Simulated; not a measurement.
# Ti2Os2, a composed functional: a self-consistent calculation at fixed positions

Program: an electronic-structure code (development build), plane waves with its own PAW datasets. The cell is strained, with displaced atoms. It was generated, and needn't be a real material.

## Input

Lengths are in Å, energies in eV and positions fractional. Keys for the starting density, mixing and convergence are left out.

```yaml
crystal:
  lattice:
    - [6.280777, -0.030488, -0.116476]
    - [-0.015244, 3.055828, 0.003761]
    - [-0.058238, 0.003761, 3.136333]
  atoms:
    - { symbol: Ti, position: [0.244412, 0.51578, 0.473716], spin: 1.0 }
    - { symbol: Ti, position: [0.751734, 0.490112, 0.48283], spin: 1.0 }
    - { symbol: Os, position: [0.00432, 0.973572, 0.007206], spin: 2.0 }
    - { symbol: Os, position: [0.517333, 0.980976, 0.001935], spin: 2.0 }
kpoints:
  mp_grid: { grid: [2, 4, 4], shift: [0, 0, 0] }
magnetization:
  spin_polarized: true
scf:
  occupations: { method: fermi_dirac, width: 0.0107 }
hamiltonian:
  pseudopotentials: { kind: paw }
  xc:
    exchange: hjs_pbesol
    correlation: pbesol
    exx: { coeff: 0.348, omega: 0.151 }
basis:
  ecutwfc: 420
```

## Result

The hybrid ran on the mesh above. Its free energy and density were then corrected to a 3×6×6 mesh, by adding the change that a PBEsol run showed between the two meshes.

- Free energy: -27572.5115 eV per cell, -6893.1279 eV per atom (its zero depends on the PAW datasets)
- Valence electrons: 56
- k-points at the start of the run: 20
- Spin: collinear, with every site's spin moment under 0.01 μB

Electrons near each atom are the smooth valence density's integral over a sphere (radii in Å: Ti 1.40, Os 1.40). The spheres may overlap, only waves up to 11 Å⁻¹ are summed, and the values aren't ionic charges.

| Atom | Electrons |
|---|---|
| Ti 1 | 11.12 |
| Ti 2 | 11.24 |
| Os 3 | 15.01 |
| Os 4 | 14.95 |

Long-wave Fourier components of the smooth valence density, as its integral over the cell times exp(-iG·r), in electrons:

| h k l | d, Å | Re | Im |
|---|---|---|---|
| 1 0 0 | 6.277 | 0.55 | 1.16 |
| 2 0 0 | 3.139 | 3.87 | -2.99 |
| 0 0 1 | 3.135 | 4.22 | -2.63 |
| 0 1 0 | 3.056 | 3.70 | 2.94 |
| 1 0 -1 | 2.847 | 0.12 | 0.96 |
| 1 0 1 | 2.764 | -0.64 | 0.27 |
| 1 -1 0 | 2.758 | -1.33 | 0.22 |
| 1 1 0 | 2.737 | 0.69 | 1.04 |
| 2 0 -1 | 2.260 | 23.1 | -2.55 |
| 2 -1 0 | 2.200 | 21.9 | -2.83 |
| 0 1 1 | 2.191 | 22.1 | 2.57 |
| 0 1 -1 | 2.186 | 21.8 | 0.41 |
| 2 1 0 | 2.179 | 22.0 | 0.13 |
| 2 0 1 | 2.178 | 21.7 | -0.27 |

This state isn't known to be the ground state.
